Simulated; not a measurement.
# Rb2BH8, r2SCAN: a self-consistent calculation at fixed positions

Program: an electronic-structure code (development build), plane waves with its own PAW datasets. The cell is a crystal's, with a point defect. It was generated, and needn't be a real material.

## Input

Lengths are in Å, energies in eV and positions fractional. Keys for the starting density, mixing and convergence are left out.

```yaml
crystal:
  lattice:
    - [5.725044, 0.002831, -0.108043]
    - [0.002831, 5.735254, -0.175285]
    - [-0.078714, -0.127703, 4.14424]
  atoms:
    - { symbol: Rb, position: [0.252044, 0.245433, 0.339677] }
    - { symbol: Rb, position: [0.74881, 0.756984, 0.635635] }
    - { symbol: B, position: [0.243678, 0.744735, 0.011694] }
    - { symbol: H, position: [0.413988, 0.75366, 0.156687] }
    - { symbol: H, position: [0.744011, 0.432994, 0.181729] }
    - { symbol: H, position: [0.084644, 0.742153, 0.171501] }
    - { symbol: H, position: [0.74132, 0.080272, 0.175984] }
    - { symbol: H, position: [0.953203, 0.247121, 0.828388] }
    - { symbol: H, position: [0.249763, 0.557902, 0.798851] }
    - { symbol: H, position: [0.562939, 0.257077, 0.824328] }
    - { symbol: H, position: [0.247544, 0.940833, 0.807961] }
kpoints:
  mp_grid: { grid: [3, 3, 4], shift: [0.0, 0.0, 0.5] }
magnetization:
  spin_polarized: false
scf:
  occupations: { method: fermi_dirac }
  lower_state_search: "off"
hamiltonian:
  pseudopotentials: { kind: paw }
  xc: r2scan
basis:
  ecutwfc: 500
```

## Result

- Free energy: -6834.9271 eV per cell, -621.3570 eV per atom (its zero depends on the PAW datasets)
- Energy extrapolated to zero smearing: -6834.8412 eV per cell
- Valence electrons: 29
- k-points at the start of the run: 18
- Spin: not polarised

Electrons near each atom are the smooth valence density's integral over a sphere (radii in Å: Rb 1.40, B 1.15, H 0.66). The spheres may overlap, only waves up to 11 Å⁻¹ are summed, and the values aren't ionic charges.

| Atom | Electrons |
|---|---|
| Rb 1 | 7.50 |
| Rb 2 | 7.48 |
| B 3 | 3.42 |
| H 4 | 0.86 |
| H 5 | 0.48 |
| H 6 | 0.84 |
| H 7 | 0.49 |
| H 8 | 0.50 |
| H 9 | 0.71 |
| H 10 | 0.48 |
| H 11 | 0.66 |

Long-wave Fourier components of the smooth valence density, as its integral over the cell times exp(-iG·r), in electrons:

| h k l | d, Å | Re | Im |
|---|---|---|---|
| 0 1 0 | 5.727 | 0.36 | 2.28 |
| 1 0 0 | 5.722 | -0.05 | -2.83 |
| 0 0 1 | 4.136 | -1.88 | -0.52 |
| 1 -1 0 | 4.049 | 6.53 | 0.05 |
| 1 1 0 | 4.046 | -6.51 | 0.23 |
| 0 1 -1 | 3.455 | 5.95 | 1.11 |
| 1 0 -1 | 3.414 | 6.31 | -2.51 |
| 1 0 1 | 3.293 | -5.92 | -2.17 |
| 0 1 1 | 3.260 | -6.02 | 1.12 |
| 1 1 -1 | 2.999 | 7.43 | -0.15 |
| 1 -1 1 | 2.918 | -7.47 | 0.07 |
| 1 -1 -1 | 2.870 | -6.50 | -0.11 |
| 0 2 0 | 2.864 | -10.0 | -0.04 |
| 2 0 0 | 2.861 | -10.1 | -0.28 |

This state isn't known to be the ground state.
